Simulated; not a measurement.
# Au2EuSi2, r2SCAN: a self-consistent calculation at fixed positions

Program: an electronic-structure code (development build), plane waves with its own PAW datasets. The cell is disordered. It was generated, and needn't be a real material.

## Input

Lengths are in Å, energies in eV and positions fractional. Keys for the starting density, mixing and convergence are left out.

```yaml
crystal:
  lattice:
    - [5.063873, -0.046855, 0.307941]
    - [-0.70221, 5.033577, -0.165348]
    - [0.662925, -0.502106, 4.202562]
  atoms:
    - { symbol: Au, position: [0.327663, 0.773411, 0.419744] }
    - { symbol: Au, position: [0.186993, 0.350263, 0.799796] }
    - { symbol: Eu, position: [0.898553, 0.839972, 0.04167] }
    - { symbol: Si, position: [0.673, 0.14055, 0.660088] }
    - { symbol: Si, position: [0.502859, 0.310017, 0.262634] }
kpoints:
  mp_grid: { grid: [4, 4, 4], shift: [0.5, 0.5, 0.0] }
magnetization:
  spin_polarized: false
scf:
  occupations: { method: fermi_dirac }
  lower_state_search: standard
hamiltonian:
  pseudopotentials: { kind: paw }
  xc: r2scan
basis:
  ecutwfc: 500
```

## Result

- Free energy: -36378.5781 eV per cell, -7275.7156 eV per atom (its zero depends on the PAW datasets)
- Energy extrapolated to zero smearing: -36378.4986 eV per cell
- Valence electrons: 63
- k-points at the start of the run: 32
- Spin: not polarised

Electrons near each atom are the smooth valence density's integral over a sphere (radii in Å: Au 1.40, Eu 1.40, Si 1.40). The spheres may overlap, only waves up to 11 Å⁻¹ are summed, and the values aren't ionic charges.

| Atom | Electrons |
|---|---|
| Au 1 | 17.96 |
| Au 2 | 17.96 |
| Eu 3 | 14.77 |
| Si 4 | 3.36 |
| Si 5 | 3.37 |

Long-wave Fourier components of the smooth valence density, as its integral over the cell times exp(-iG·r), in electrons:

| h k l | d, Å | Re | Im |
|---|---|---|---|
| 0 1 0 | 4.977 | 0.84 | 9.80 |
| 1 0 0 | 4.921 | 5.74 | -18.2 |
| 0 0 1 | 4.141 | 2.15 | 3.38 |
| 1 -1 0 | 3.724 | 3.57 | 11.1 |
| 1 0 1 | 3.525 | 22.6 | 18.6 |
| 0 1 -1 | 3.432 | -17.2 | 3.24 |
| 1 1 0 | 3.311 | -1.81 | 8.31 |
| 1 -1 1 | 3.202 | 11.5 | 3.95 |
| 0 1 1 | 2.982 | 17.3 | -12.4 |
| 1 0 -1 | 2.902 | 7.60 | 5.00 |
| 1 1 1 | 2.634 | -14.1 | 0.47 |
| 1 1 -1 | 2.541 | -7.75 | 26.3 |
| 0 2 0 | 2.489 | -15.9 | 19.1 |
| 1 -1 -1 | 2.474 | 24.2 | -9.77 |

This state isn't known to be the ground state.
